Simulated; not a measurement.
# Si2Er2Al, r2SCAN: a self-consistent calculation at fixed positions

Program: an electronic-structure code (development build), plane waves with its own PAW datasets. The cell matches entry 1526750 of the Crystallography Open Database, at 1.028 times its volume per atom.

## Input

Lengths are in Å, energies in eV and positions fractional. Keys for the starting density, mixing and convergence are left out.

```yaml
crystal:
  lattice:
    - [0.0, 0.0, 4.048116]
    - [4.303962, -2.88596, 2.024058]
    - [4.303962, 2.88596, -2.024058]
  atoms:
    - { symbol: Si, position: [0.79, 0.71, 0.29] }
    - { symbol: Si, position: [0.21, 0.29, 0.71] }
    - { symbol: Er, position: [0.5, 0.71218, 0.71218] }
    - { symbol: Er, position: [0.5, 0.28782, 0.28782] }
    - { symbol: Al, position: [0.0, 0.0, 0.0] }
kpoints:
  mp_grid: { grid: [5, 4, 4], shift: [0.0, 0.5, 0.5] }
magnetization:
  spin_polarized: false
scf:
  occupations: { method: fermi_dirac }
  lower_state_search: standard
hamiltonian:
  pseudopotentials: { kind: paw }
  xc: r2scan
basis:
  ecutwfc: 500
```

## Result

- Free energy: -26015.0724 eV per cell, -5203.0145 eV per atom (its zero depends on the PAW datasets)
- Energy extrapolated to zero smearing: -26014.6935 eV per cell
- Valence electrons: 55
- k-points at the start of the run: 26
- Spin: not polarised

Electrons near each atom are the smooth valence density's integral over a sphere (radii in Å: Si 1.40, Er 1.40, Al 1.40). The spheres may overlap, only waves up to 11 Å⁻¹ are summed, and the values aren't ionic charges.

| Atom | Electrons |
|---|---|
| Si 1 | 3.49 |
| Si 2 | 3.49 |
| Er 3 | 20.02 |
| Er 4 | 20.02 |
| Al 5 | 2.12 |

Long-wave Fourier components of the smooth valence density, as its integral over the cell times exp(-iG·r), in electrons:

| h k l | d, Å | Re | Im |
|---|---|---|---|
| 0 0 1 | 4.794 | -8.20 | 0.00 |
| 0 1 0 | 4.794 | -8.20 | 0.00 |
| 0 1 1 | 4.304 | -25.4 | 0.00 |
| 1 0 -1 | 3.663 | 5.14 | 0.00 |
| 1 1 0 | 3.663 | 5.14 | 0.00 |
| 1 0 0 | 3.314 | -29.4 | 0.00 |
| 1 1 -1 | 3.314 | -29.4 | 0.00 |
| 0 1 -1 | 2.886 | 26.9 | 0.00 |
| 1 0 -2 | 2.626 | 24.0 | 0.00 |
| 1 1 1 | 2.626 | 24.0 | 0.00 |
| 1 2 0 | 2.626 | 24.0 | 0.00 |
| 1 -1 -1 | 2.626 | 24.0 | 0.00 |
| 0 1 2 | 2.569 | 16.8 | 0.00 |
| 0 2 1 | 2.569 | 16.8 | 0.00 |

This state isn't known to be the ground state.
